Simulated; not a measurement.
# C8Sc5ErRh2, PBE: a self-consistent calculation at fixed positions

Program: an electronic-structure code (development build), plane waves with its own PAW datasets. The cell is a crystal's, with a point defect. It was generated, and needn't be a real material.

## Input

Lengths are in Å, energies in eV and positions fractional. Keys for the starting density, mixing and convergence are left out.

```yaml
crystal:
  lattice:
    - [5.602685, -0.150247, -0.019199]
    - [2.965736, -6.302273, 0.001346]
    - [1.570278, -0.032004, -5.672718]
  atoms:
    - { symbol: C, position: [0.29485, 0.256838, 0.924388] }
    - { symbol: C, position: [0.462699, 0.248389, 0.063912] }
    - { symbol: C, position: [0.708145, 0.754846, 0.084049] }
    - { symbol: C, position: [0.557105, 0.739027, 0.922216] }
    - { symbol: Sc, position: [0.301223, 0.385739, 0.492953] }
    - { symbol: Sc, position: [0.686502, 0.626422, 0.503312] }
    - { symbol: Sc, position: [0.755869, 0.99869, 0.746798] }
    - { symbol: Er, position: [0.239374, 0.988788, 0.252829] }
    - { symbol: C, position: [0.044199, 0.746886, 0.408896] }
    - { symbol: C, position: [0.206693, 0.753835, 0.568603] }
    - { symbol: C, position: [0.960318, 0.248528, 0.588183] }
    - { symbol: C, position: [0.796133, 0.253941, 0.424677] }
    - { symbol: Rh, position: [0.284142, 0.997988, 0.721113] }
    - { symbol: Rh, position: [0.737115, 0.999189, 0.266387] }
    - { symbol: Sc, position: [0.204607, 0.613991, 0.001026] }
    - { symbol: Sc, position: [0.813602, 0.380167, 0.002181] }
kpoints:
  mp_grid: { grid: [4, 3, 3], shift: [0.5, 0.5, 0.5] }
magnetization:
  spin_polarized: false
scf:
  occupations: { method: fermi_dirac }
  lower_state_search: "off"
hamiltonian:
  pseudopotentials: { kind: paw }
  xc: pbe
basis:
  ecutwfc: 420
```

## Result

- Free energy: -37584.4025 eV per cell, -2349.0252 eV per atom (its zero depends on the PAW datasets)
- Energy extrapolated to zero smearing: -37584.0800 eV per cell
- Valence electrons: 143
- k-points at the start of the run: 18
- Spin: not polarised

Electrons near each atom are the smooth valence density's integral over a sphere (radii in Å: C 1.06, Sc 1.40, Er 1.40, Rh 1.40). The spheres may overlap, only waves up to 11 Å⁻¹ are summed, and the values aren't ionic charges.

| Atom | Electrons |
|---|---|
| C 1 | 4.13 |
| C 2 | 4.16 |
| C 3 | 4.01 |
| C 4 | 4.02 |
| Sc 5 | 9.70 |
| Sc 6 | 9.75 |
| Sc 7 | 9.84 |
| Er 8 | 20.48 |
| C 9 | 4.07 |
| C 10 | 4.01 |
| C 11 | 4.02 |
| C 12 | 3.99 |
| Rh 13 | 16.51 |
| Rh 14 | 16.56 |
| Sc 15 | 9.72 |
| Sc 16 | 9.70 |

Long-wave Fourier components of the smooth valence density, as its integral over the cell times exp(-iG·r), in electrons:

| h k l | d, Å | Re | Im |
|---|---|---|---|
| 0 1 0 | 6.221 | 31.3 | 2.02 |
| 0 0 1 | 5.667 | -4.50 | -10.7 |
| 1 1 0 | 5.042 | -1.41 | -9.59 |
| 1 0 0 | 4.854 | -2.76 | -9.69 |
| 1 1 1 | 4.348 | 5.12 | -2.21 |
| 1 0 1 | 4.233 | 2.43 | -1.46 |
| 0 1 -1 | 4.197 | -6.26 | 8.35 |
| 0 1 1 | 4.182 | -3.06 | -10.3 |
| 1 2 0 | 3.373 | 0.30 | -8.44 |
| 1 1 -1 | 3.370 | -4.49 | 4.63 |
| 1 0 -1 | 3.308 | -4.17 | 3.72 |
| 1 -1 0 | 3.207 | -2.67 | -6.52 |
| 1 2 1 | 3.136 | -15.6 | -1.82 |
| 0 2 0 | 3.110 | 26.0 | 2.64 |

This state isn't known to be the ground state.
